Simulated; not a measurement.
# Nb2Au2Si2, PBE: a self-consistent calculation at fixed positions

Program: an electronic-structure code (development build), plane waves with its own PAW datasets. The cell is a known structure type with other elements put in, then strained and with its atoms displaced. It was generated, and needn't be a real material.

## Input

Lengths are in Å, energies in eV and positions fractional. Keys for the starting density, mixing and convergence are left out.

```yaml
crystal:
  lattice:
    - [4.019176, -0.005599, -0.037803]
    - [-2.014437, 3.543497, 0.012788]
    - [-0.061057, -0.011402, 6.576545]
  atoms:
    - { symbol: Nb, position: [0.99707, 0.004348, 0.496861] }
    - { symbol: Au, position: [0.678298, 0.342537, 0.217876] }
    - { symbol: Au, position: [0.667281, 0.33378, 0.778687] }
    - { symbol: Nb, position: [0.996426, 0.999177, 0.006904] }
    - { symbol: Si, position: [0.345517, 0.666012, 0.299234] }
    - { symbol: Si, position: [0.328287, 0.660459, 0.700263] }
kpoints:
  mp_grid: { grid: [5, 5, 3], shift: [0.5, 0.0, 0.0] }
magnetization:
  spin_polarized: false
scf:
  occupations: { method: fermi_dirac }
  lower_state_search: "off"
hamiltonian:
  pseudopotentials: { kind: paw }
  xc: pbe
basis:
  ecutwfc: 420
```

## Result

- Free energy: -36674.8789 eV per cell, -6112.4798 eV per atom (its zero depends on the PAW datasets)
- Energy extrapolated to zero smearing: -36674.7978 eV per cell
- Valence electrons: 72
- k-points at the start of the run: 38
- Spin: not polarised

Electrons near each atom are the smooth valence density's integral over a sphere (radii in Å: Nb 1.40, Au 1.40, Si 1.40). The spheres may overlap, only waves up to 11 Å⁻¹ are summed, and the values aren't ionic charges.

| Atom | Electrons |
|---|---|
| Nb 1 | 11.49 |
| Au 2 | 18.40 |
| Au 3 | 18.36 |
| Nb 4 | 11.35 |
| Si 5 | 3.98 |
| Si 6 | 3.94 |

Long-wave Fourier components of the smooth valence density, as its integral over the cell times exp(-iG·r), in electrons:

| h k l | d, Å | Re | Im |
|---|---|---|---|
| 0 0 1 | 6.576 | 4.53 | -0.64 |
| 0 1 0 | 3.541 | 0.38 | -20.0 |
| 1 -1 0 | 3.499 | 1.05 | -19.4 |
| 1 0 0 | 3.491 | 1.94 | 20.9 |
| 0 0 2 | 3.288 | -10.6 | -0.86 |
| 0 1 -1 | 3.122 | -2.48 | -4.34 |
| 0 1 1 | 3.113 | -1.65 | -4.26 |
| 1 -1 -1 | 3.108 | -2.22 | -4.39 |
| 1 0 -1 | 3.107 | -2.20 | 5.79 |
| 1 -1 1 | 3.071 | -1.83 | -5.16 |
| 1 0 1 | 3.061 | -1.36 | 3.55 |
| 1 0 -2 | 2.415 | 18.0 | -14.1 |
| 1 -1 -2 | 2.414 | 19.4 | 14.5 |
| 0 1 -2 | 2.413 | 19.7 | 13.7 |

This state isn't known to be the ground state.
